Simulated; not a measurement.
# F4Mn2, a composed functional: a self-consistent calculation at fixed positions

Program: an electronic-structure code (development build), plane waves with its own PAW datasets. The cell is a known structure type with other elements put in, at an estimated volume. It was generated, and needn't be a real material.

## Input

Lengths are in Å, energies in eV and positions fractional. Keys for the starting density, mixing and convergence are left out.

```yaml
crystal:
  lattice:
    - [4.835644, 0.0, 0.0]
    - [0.0, 4.835644, 0.0]
    - [0.0, 0.0, 3.256987]
  atoms:
    - { symbol: F, position: [0.305, 0.305, 0.0] }
    - { symbol: F, position: [0.195, 0.805, 0.5] }
    - { symbol: F, position: [0.695, 0.695, 0.0] }
    - { symbol: F, position: [0.805, 0.195, 0.5] }
    - { symbol: Mn, position: [0.0, 0.0, 0.0], spin: 4.5 }
    - { symbol: Mn, position: [0.5, 0.5, 0.5], spin: 4.5 }
kpoints:
  mp_grid: { grid: [2, 2, 3], shift: [0, 0, 0] }
magnetization:
  spin_polarized: true
scf:
  occupations: { method: fermi_dirac }
  lower_state_search: full
hamiltonian:
  pseudopotentials: { kind: paw }
  xc: { exchange: pbe, correlation: pbe, exx: { coeff: 0.12 } }
basis:
  ecutwfc: 420
```

## Result

The hybrid ran on the mesh above. Its free energy and density were then corrected to a 4×4×6 mesh, by adding the change that a PBE run showed between the two meshes.

- Free energy: -11034.5779 eV per cell, -1839.0963 eV per atom (its zero depends on the PAW datasets)
- Valence electrons: 58
- Spin: collinear
- Total spin moment of the cell: about 0.0 μB

Electrons near each atom are the smooth valence density's integral over a sphere (radii in Å: F 0.96, Mn 1.40). The spheres may overlap, only waves up to 11 Å⁻¹ are summed, and the values aren't ionic charges. The spin moments are the program's own, from other spheres that don't overlap.

| Atom | Electrons | Spin moment, μB |
|---|---|---|
| F 1 | 6.76 | 0.03 |
| F 2 | 6.76 | -0.03 |
| F 3 | 6.76 | 0.03 |
| F 4 | 6.76 | -0.03 |
| Mn 5 | 14.19 | -4.19 |
| Mn 6 | 14.19 | 4.19 |

Long-wave Fourier components of the smooth valence density, as its integral over the cell times exp(-iG·r), in electrons:

| h k l | d, Å | Re | Im |
|---|---|---|---|
| 1 1 0 | 3.419 | 24.7 | 0.00 |
| 1 -1 0 | 3.419 | 24.7 | 0.00 |
| 0 1 1 | 2.701 | 12.4 | 0.00 |
| 0 1 -1 | 2.701 | 12.4 | 0.00 |
| 1 0 1 | 2.701 | 12.4 | 0.00 |
| 1 0 -1 | 2.701 | 12.4 | 0.00 |
| 0 2 0 | 2.418 | 3.32 | 0.00 |
| 2 0 0 | 2.418 | 3.32 | 0.00 |
| 1 1 1 | 2.358 | -16.7 | 0.00 |
| 1 1 -1 | 2.358 | -16.7 | 0.00 |
| 1 -1 1 | 2.358 | 16.7 | 0.00 |
| 1 -1 -1 | 2.358 | 16.7 | 0.00 |
| 1 2 0 | 2.163 | 10.4 | 0.00 |
| 1 -2 0 | 2.163 | -10.4 | 0.00 |

This state isn't known to be the ground state.
